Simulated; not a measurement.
# V2O4, r2SCAN +U with spin-orbit coupling: a self-consistent calculation at fixed positions

Program: an electronic-structure code (development build), plane waves with its own PAW datasets. The cell is a known structure type with other elements put in, at an estimated volume. It was generated, and needn't be a real material.

## Input

Lengths are in Å, energies in eV and positions fractional. Keys for the starting density, mixing and convergence are left out.

```yaml
crystal:
  lattice:
    - [4.57442343, 0.0, 0.0]
    - [0.0, 4.57442343, 0.0]
    - [0.0, 0.0, 3.00700491]
  atoms:
    - { symbol: V, position: [0.0, 0.0, 0.0] }
    - { symbol: V, position: [0.5, 0.5, 0.5] }
    - { symbol: O, position: [0.304, 0.304, 0.0] }
    - { symbol: O, position: [0.696, 0.696, 0.0] }
    - { symbol: O, position: [0.804, 0.196, 0.5] }
    - { symbol: O, position: [0.196, 0.804, 0.5] }
kpoints:
  mp_grid: { grid: [4, 4, 6], shift: [0.5, 0.5, 0.5] }
magnetization:
  noncollinear: true
  spin_orbit: true
scf:
  occupations: { method: gaussian, width: 0.0131 }
hamiltonian:
  pseudopotentials: { kind: paw_fr }
  xc: r2scan
  hubbard:
    projectors: all-electron-ortho-atomic
    sites: [{ species: V, l: d, u: 6.41, j: 0.46 }]
basis:
  ecutwfc: 500
```

## Result

- Free energy: -8099.6483 eV per cell, -1349.9414 eV per atom (its zero depends on the PAW datasets)
- Energy extrapolated to zero smearing: -8099.6483 eV per cell
- Valence electrons: 50
- k-points at the start of the run: 48 (the crystal's symmetry wasn't imposed)
- Spin: spinor wavefunctions, with every site's spin moment under 0.01 μB

Electrons near each atom are the smooth valence density's integral over a sphere (radii in Å: V 1.40, O 0.95). The spheres may overlap, only waves up to 11 Å⁻¹ are summed, and the values aren't ionic charges.

| Atom | Electrons |
|---|---|
| V 1 | 12.80 |
| V 2 | 12.88 |
| O 3 | 5.77 |
| O 4 | 5.77 |
| O 5 | 5.77 |
| O 6 | 5.77 |

Eigenvalues of the Hubbard occupation matrices (spin and orbital together):

- V 1 3d: 0.10 0.10 0.15 0.15 0.34 0.34 0.38 0.38 0.51 0.51
- V 2 3d: 0.09 0.09 0.11 0.11 0.24 0.24 0.26 0.26 0.83 0.83

Long-wave Fourier components of the smooth valence density, as its integral over the cell times exp(-iG·r), in electrons:

| h k l | d, Å | Re | Im |
|---|---|---|---|
| 0 1 0 | 4.574 | -0.09 | 0.00 |
| 1 0 0 | 4.574 | -0.09 | 0.00 |
| 1 1 0 | 3.235 | 18.9 | 0.00 |
| 1 -1 0 | 3.235 | 19.0 | 0.00 |
| 0 1 1 | 2.513 | 8.82 | 0.00 |
| 0 1 -1 | 2.513 | 8.82 | 0.00 |
| 1 0 1 | 2.513 | 8.82 | 0.00 |
| 1 0 -1 | 2.513 | 8.82 | 0.00 |
| 0 2 0 | 2.287 | 1.84 | 0.00 |
| 2 0 0 | 2.287 | 1.84 | 0.00 |
| 1 1 1 | 2.202 | -12.3 | 0.00 |
| 1 1 -1 | 2.202 | -12.3 | 0.00 |
| 1 -1 1 | 2.202 | 12.2 | 0.00 |
| 1 -1 -1 | 2.202 | 12.2 | 0.00 |

A later search on this cell and these settings reached a state 506 meV per atom lower, so the state above isn't the ground state.
